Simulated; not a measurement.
# Se2K3NaO8, revPBE: a self-consistent calculation at fixed positions

Program: an electronic-structure code (development build), plane waves with its own PAW datasets. The cell is a known structure type with other elements put in, at an estimated volume, with no exact symmetry. It was generated, and needn't be a real material.

## Input

Lengths are in Å, energies in eV and positions fractional. Keys for the starting density, mixing and convergence are left out.

```yaml
crystal:
  lattice:
    - [5.86904514, 0.0117565, 0.01772267]
    - [-2.92434149, 5.10502307, 0.01414438]
    - [0.02266214, 0.03396895, 7.46725137]
  atoms:
    - { symbol: Se, position: [0.32048, 0.672181, 0.270118] }
    - { symbol: Se, position: [0.665312, 0.325768, 0.753996] }
    - { symbol: K, position: [0.341995, 0.673974, 0.826349] }
    - { symbol: K, position: [0.701836, 0.350759, 0.176105] }
    - { symbol: K, position: [0.0093, 0.031456, 0.475954] }
    - { symbol: Na, position: [0.991146, 0.004151, 0.012797] }
    - { symbol: O, position: [0.31061, 0.658854, 0.488013] }
    - { symbol: O, position: [0.669732, 0.313637, 0.496532] }
    - { symbol: O, position: [0.171069, 0.355335, 0.223778] }
    - { symbol: O, position: [0.609874, 0.779008, 0.216425] }
    - { symbol: O, position: [0.152219, 0.794531, 0.209637] }
    - { symbol: O, position: [0.369226, 0.185887, 0.830326] }
    - { symbol: O, position: [0.801062, 0.624354, 0.819393] }
    - { symbol: O, position: [0.796349, 0.169972, 0.830062] }
kpoints:
  mp_grid: { grid: [4, 4, 3], shift: [0.5, 0.5, 0.0] }
magnetization:
  spin_polarized: false
scf:
  occupations: { method: fermi_dirac }
  lower_state_search: "off"
hamiltonian:
  pseudopotentials: { kind: paw }
  xc: revpbe
basis:
  ecutwfc: 420
```

## Result

- Free energy: -21604.3896 eV per cell, -1543.1707 eV per atom (its zero depends on the PAW datasets)
- Energy extrapolated to zero smearing: -21604.3896 eV per cell
- Valence electrons: 116
- k-points at the start of the run: 24
- Spin: not polarised

Electrons near each atom are the smooth valence density's integral over a sphere (radii in Å: Se 1.40, K 1.40, Na 1.40, O 0.95). The spheres may overlap, only waves up to 11 Å⁻¹ are summed, and the values aren't ionic charges.

| Atom | Electrons |
|---|---|
| Se 1 | 19.31 |
| Se 2 | 18.30 |
| K 3 | 7.85 |
| K 4 | 7.90 |
| K 5 | 7.83 |
| Na 6 | 8.35 |
| O 7 | 5.84 |
| O 8 | 5.53 |
| O 9 | 5.83 |
| O 10 | 5.96 |
| O 11 | 5.95 |
| O 12 | 5.85 |
| O 13 | 5.85 |
| O 14 | 5.92 |

Long-wave Fourier components of the smooth valence density, as its integral over the cell times exp(-iG·r), in electrons:

| h k l | d, Å | Re | Im |
|---|---|---|---|
| 0 0 1 | 7.467 | 6.09 | -4.00 |
| 0 1 0 | 5.111 | -10.3 | -1.26 |
| 1 0 0 | 5.098 | -7.23 | 0.58 |
| 1 -1 0 | 5.081 | -12.3 | 1.19 |
| 0 1 1 | 4.235 | 27.4 | -0.09 |
| 1 0 1 | 4.230 | -19.3 | -1.02 |
| 1 -1 1 | 4.202 | 27.2 | -4.08 |
| 0 1 -1 | 4.200 | -18.7 | -2.41 |
| 1 -1 -1 | 4.199 | -16.4 | -2.90 |
| 1 0 -1 | 4.191 | 26.6 | 10.1 |
| 0 0 2 | 3.733 | -29.6 | 11.5 |
| 0 1 2 | 3.028 | 18.9 | -3.66 |
| 1 0 2 | 3.026 | 22.5 | -2.72 |
| 1 -1 2 | 3.010 | 15.0 | -0.70 |

This state isn't known to be the ground state.
